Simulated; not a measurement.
# Bi4S4, PBE: a self-consistent calculation at fixed positions

Program: an electronic-structure code (development build), plane waves with its own PAW datasets. The cell is a known structure type with other elements put in, at an estimated volume. It was generated, and needn't be a real material.

## Input

Lengths are in Å, energies in eV and positions fractional. Keys for the starting density, mixing and convergence are left out.

```yaml
crystal:
  lattice:
    - [4.127641, 0.0, 0.0]
    - [0.0, 4.490625, 0.0]
    - [0.0, 0.0, 11.594732]
  atoms:
    - { symbol: Bi, position: [0.25, 0.115, 0.118] }
    - { symbol: Bi, position: [0.25, 0.385, 0.618] }
    - { symbol: Bi, position: [0.75, 0.885, 0.882] }
    - { symbol: Bi, position: [0.75, 0.615, 0.382] }
    - { symbol: S, position: [0.75, 0.522, 0.15] }
    - { symbol: S, position: [0.75, 0.978, 0.65] }
    - { symbol: S, position: [0.25, 0.478, 0.85] }
    - { symbol: S, position: [0.25, 0.022, 0.35] }
kpoints:
  mp_grid: { grid: [4, 4, 2], shift: [0.0, 0.0, 0.5] }
magnetization:
  spin_polarized: false
scf:
  occupations: { method: gaussian, width: 0.0161 }
  lower_state_search: "off"
hamiltonian:
  pseudopotentials: { kind: paw }
  xc: pbe
basis:
  ecutwfc: 420
```

## Result

- Free energy: -53194.8765 eV per cell, -6649.3596 eV per atom (its zero depends on the PAW datasets)
- Energy extrapolated to zero smearing: -53194.8756 eV per cell
- Valence electrons: 84
- k-points at the start of the run: 9
- Spin: not polarised

Electrons near each atom are the smooth valence density's integral over a sphere (radii in Å: Bi 1.40, S 1.32). The spheres may overlap, only waves up to 11 Å⁻¹ are summed, and the values aren't ionic charges.

| Atom | Electrons |
|---|---|
| Bi 1 | 12.66 |
| Bi 2 | 12.66 |
| Bi 3 | 12.66 |
| Bi 4 | 12.66 |
| S 5 | 5.20 |
| S 6 | 5.20 |
| S 7 | 5.20 |
| S 8 | 5.20 |

Long-wave Fourier components of the smooth valence density, as its integral over the cell times exp(-iG·r), in electrons:

| h k l | d, Å | Re | Im |
|---|---|---|---|
| 0 0 2 | 5.797 | -1.62 | 0.00 |
| 0 1 1 | 4.188 | 13.8 | 0.00 |
| 0 1 -1 | 4.188 | 13.8 | 0.00 |
| 0 1 2 | 3.550 | -22.4 | 0.00 |
| 0 1 -2 | 3.550 | 22.4 | 0.00 |
| 1 0 2 | 3.362 | -23.0 | 0.00 |
| 1 0 -2 | 3.362 | 23.0 | 0.00 |
| 1 1 0 | 3.039 | -22.4 | 0.00 |
| 1 -1 0 | 3.039 | 22.4 | 0.00 |
| 1 1 1 | 2.940 | -23.7 | 0.00 |
| 1 1 -1 | 2.940 | 23.7 | 0.00 |
| 1 -1 1 | 2.940 | -23.7 | 0.00 |
| 1 -1 -1 | 2.940 | 23.7 | 0.00 |
| 0 1 3 | 2.929 | -4.39 | 0.00 |

This state isn't known to be the ground state.
